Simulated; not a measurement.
# Rh2Yb2Hf4, PBEsol with spin-orbit coupling: a self-consistent calculation at fixed positions

Program: an electronic-structure code (development build), plane waves with its own PAW datasets. The cell is a known structure type with other elements put in, then strained and with its atoms displaced. It was generated, and needn't be a real material.

## Input

Lengths are in Å, energies in eV and positions fractional. Keys for the starting density, mixing and convergence are left out.

```yaml
crystal:
  lattice:
    - [4.257943, 0.030212, 0.001457]
    - [2.092739, -5.116457, -0.0017]
    - [-0.002566, -0.003565, -7.538148]
  atoms:
    - { symbol: Rh, position: [0.776978, 0.457019, 0.758328] }
    - { symbol: Rh, position: [0.216962, 0.562972, 0.254373] }
    - { symbol: Yb, position: [0.074849, 0.878078, 0.739802] }
    - { symbol: Yb, position: [0.932583, 0.133537, 0.248454] }
    - { symbol: Hf, position: [0.352885, 0.292013, 0.946733] }
    - { symbol: Hf, position: [0.661787, 0.697409, 0.44862] }
    - { symbol: Hf, position: [0.665404, 0.714366, 0.038944] }
    - { symbol: Hf, position: [0.356756, 0.31238, 0.548585] }
kpoints:
  mp_grid: { grid: [5, 4, 3], shift: [0.5, 0.0, 0.0] }
magnetization:
  noncollinear: true
  spin_orbit: true
scf:
  occupations: { method: fermi_dirac, width: 0.0914 }
hamiltonian:
  pseudopotentials: { kind: paw_fr }
  xc: pbesol
basis:
  ecutwfc: 420
```

## Result

- Free energy: -102532.5945 eV per cell, -12816.5743 eV per atom (its zero depends on the PAW datasets)
- Energy extrapolated to zero smearing: -102532.4006 eV per cell
- Valence electrons: 186
- k-points at the start of the run: 31
- Spin: spinor wavefunctions, with every site's spin moment under 0.01 μB

Electrons near each atom are the smooth valence density's integral over a sphere (radii in Å: Rh 1.40, Yb 1.40, Hf 1.40). The spheres may overlap, only waves up to 11 Å⁻¹ are summed, and the values aren't ionic charges.

| Atom | Electrons |
|---|---|
| Rh 1 | 16.67 |
| Rh 2 | 16.61 |
| Yb 3 | 22.12 |
| Yb 4 | 22.11 |
| Hf 5 | 24.16 |
| Hf 6 | 24.19 |
| Hf 7 | 24.19 |
| Hf 8 | 24.19 |

Long-wave Fourier components of the smooth valence density, as its integral over the cell times exp(-iG·r), in electrons:

| h k l | d, Å | Re | Im |
|---|---|---|---|
| 0 0 1 | 7.538 | -0.51 | 1.62 |
| 0 1 0 | 5.131 | -25.1 | 1.37 |
| 0 1 1 | 4.244 | 7.76 | -1.40 |
| 0 1 -1 | 4.240 | -1.16 | -0.48 |
| 1 0 0 | 3.953 | -6.85 | 1.95 |
| 1 1 0 | 3.913 | -10.8 | 1.85 |
| 0 0 2 | 3.769 | 3.16 | 2.86 |
| 1 0 -1 | 3.502 | -10.6 | 4.66 |
| 1 0 1 | 3.499 | 10.2 | -0.69 |
| 1 1 -1 | 3.473 | 1.27 | -1.95 |
| 1 1 1 | 3.473 | -11.5 | -1.48 |
| 0 1 2 | 3.039 | -19.0 | -2.55 |
| 0 1 -2 | 3.036 | -20.1 | 5.40 |
| 1 0 -2 | 2.729 | -59.1 | 6.67 |

This state isn't known to be the ground state.
